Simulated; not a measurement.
# Cd2Au2S4Cs, PBE: a self-consistent calculation at fixed positions

Program: an electronic-structure code (development build), plane waves with its own PAW datasets. The cell is a crystal's, with a point defect. It was generated, and needn't be a real material.

## Input

Lengths are in Å, energies in eV and positions fractional. Keys for the starting density, mixing and convergence are left out.

```yaml
crystal:
  lattice:
    - [6.613723, -0.014663, -0.018529]
    - [3.322514, -7.239778, -0.090894]
    - [0.016992, -0.070123, -6.190627]
  atoms:
    - { symbol: Cd, position: [0.802521, 0.024696, 0.47191] }
    - { symbol: Cd, position: [0.222483, 0.998103, 0.46316] }
    - { symbol: Au, position: [0.485865, 0.013077, 0.991181] }
    - { symbol: Au, position: [0.98735, 0.000964, 0.998604] }
    - { symbol: S, position: [0.601727, 0.775443, 0.696884] }
    - { symbol: S, position: [0.930273, 0.236276, 0.739726] }
    - { symbol: S, position: [0.395569, 0.192267, 0.330709] }
    - { symbol: S, position: [0.106704, 0.769488, 0.322836] }
    - { symbol: Cs, position: [0.219935, 0.510124, 0.746943] }
kpoints:
  mp_grid: { grid: [3, 3, 3], shift: [0.5, 0.5, 0.0] }
magnetization:
  spin_polarized: false
scf:
  occupations: { method: fermi_dirac }
  lower_state_search: "off"
hamiltonian:
  pseudopotentials: { kind: paw }
  xc: pbe
basis:
  ecutwfc: 420
```

## Result

- Free energy: -52089.1831 eV per cell, -5787.6870 eV per atom (its zero depends on the PAW datasets)
- Energy extrapolated to zero smearing: -52089.0814 eV per cell
- Valence electrons: 111
- k-points at the start of the run: 14
- Spin: not polarised

Electrons near each atom are the smooth valence density's integral over a sphere (radii in Å: Cd 1.40, Au 1.40, S 1.32, Cs 1.40). The spheres may overlap, only waves up to 11 Å⁻¹ are summed, and the values aren't ionic charges.

| Atom | Electrons |
|---|---|
| Cd 1 | 18.75 |
| Cd 2 | 18.85 |
| Au 3 | 17.68 |
| Au 4 | 17.77 |
| S 5 | 5.08 |
| S 6 | 5.23 |
| S 7 | 5.29 |
| S 8 | 5.34 |
| Cs 9 | 6.69 |

Long-wave Fourier components of the smooth valence density, as its integral over the cell times exp(-iG·r), in electrons:

| h k l | d, Å | Re | Im |
|---|---|---|---|
| 0 1 0 | 7.231 | 67.8 | -3.39 |
| 0 0 1 | 6.189 | -8.17 | 1.37 |
| 1 1 0 | 6.024 | 8.89 | 4.14 |
| 1 0 0 | 6.005 | 10.5 | -8.28 |
| 0 1 1 | 4.755 | -2.81 | -12.2 |
| 0 1 -1 | 4.651 | -2.71 | 11.8 |
| 1 1 1 | 4.348 | -4.61 | -2.50 |
| 1 0 -1 | 4.319 | -2.51 | 2.60 |
| 1 0 1 | 4.300 | -11.2 | 1.11 |
| 1 1 -1 | 4.286 | -13.5 | 4.72 |
| 1 2 0 | 3.904 | 10.1 | -3.82 |
| 1 -1 0 | 3.888 | 3.82 | 3.14 |
| 0 2 0 | 3.615 | 47.5 | -8.04 |
| 1 2 1 | 3.334 | 0.37 | 0.43 |

This state isn't known to be the ground state.
